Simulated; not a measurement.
# Li3LaGa2, a composed functional: a self-consistent calculation at fixed positions

Program: an electronic-structure code (development build), plane waves with its own PAW datasets. The cell is a known structure type with other elements put in, then strained and with its atoms displaced. It was generated, and needn't be a real material.

## Input

Lengths are in Å, energies in eV and positions fractional. Keys for the starting density, mixing and convergence are left out.

```yaml
crystal:
  lattice:
    - [4.383593, 0.011193, 0.003169]
    - [-2.182103, 3.803385, 0.006454]
    - [0.005085, 0.014894, 7.051023]
  atoms:
    - { symbol: Li, position: [0.3412, 0.721136, 0.634685] }
    - { symbol: Li, position: [0.663433, 0.303805, 0.358777] }
    - { symbol: Li, position: [0.97982, 0.923124, 0.489376] }
    - { symbol: La, position: [0.047634, 0.071881, 0.013296] }
    - { symbol: Ga, position: [0.316367, 0.677973, 0.210556] }
    - { symbol: Ga, position: [0.69976, 0.319461, 0.703557] }
kpoints:
  mp_grid: { grid: [5, 5, 3], shift: [0.5, 0.5, 0.0] }
magnetization:
  spin_polarized: false
scf:
  occupations: { method: gaussian, width: 0.022 }
  lower_state_search: "off"
hamiltonian:
  pseudopotentials: { kind: paw }
  xc: { exchange: slater, correlation: pbe }
basis:
  ecutwfc: 420
```

## Result

- Free energy: -13954.1995 eV per cell, -2325.6999 eV per atom (its zero depends on the PAW datasets)
- Energy extrapolated to zero smearing: -13954.1986 eV per cell
- Valence electrons: 46
- k-points at the start of the run: 38
- Spin: not polarised

Electrons near each atom are the smooth valence density's integral over a sphere (radii in Å: Li 1.40, La 1.40, Ga 1.40). The spheres may overlap, only waves up to 11 Å⁻¹ are summed, and the values aren't ionic charges.

| Atom | Electrons |
|---|---|
| Li 1 | 2.88 |
| Li 2 | 2.90 |
| Li 3 | 2.72 |
| La 4 | 8.24 |
| Ga 5 | 12.08 |
| Ga 6 | 11.93 |

Long-wave Fourier components of the smooth valence density, as its integral over the cell times exp(-iG·r), in electrons:

| h k l | d, Å | Re | Im |
|---|---|---|---|
| 0 0 1 | 7.051 | 2.29 | -1.15 |
| 0 1 0 | 3.809 | -2.95 | -1.42 |
| 1 0 0 | 3.808 | -2.10 | -1.00 |
| 1 -1 0 | 3.791 | -9.48 | 0.74 |
| 0 0 2 | 3.526 | -10.5 | -10.8 |
| 0 1 1 | 3.357 | 16.9 | 1.60 |
| 1 0 1 | 3.355 | -11.0 | -5.99 |
| 1 0 -1 | 3.346 | 18.5 | -6.78 |
| 0 1 -1 | 3.345 | -10.4 | 1.58 |
| 1 -1 -1 | 3.340 | -6.18 | 6.48 |
| 1 -1 1 | 3.338 | 16.1 | 3.83 |
| 0 1 2 | 2.593 | 12.7 | 2.53 |
| 1 0 2 | 2.591 | 7.53 | 2.11 |
| 1 -1 -2 | 2.583 | 12.0 | -6.57 |

This state isn't known to be the ground state.
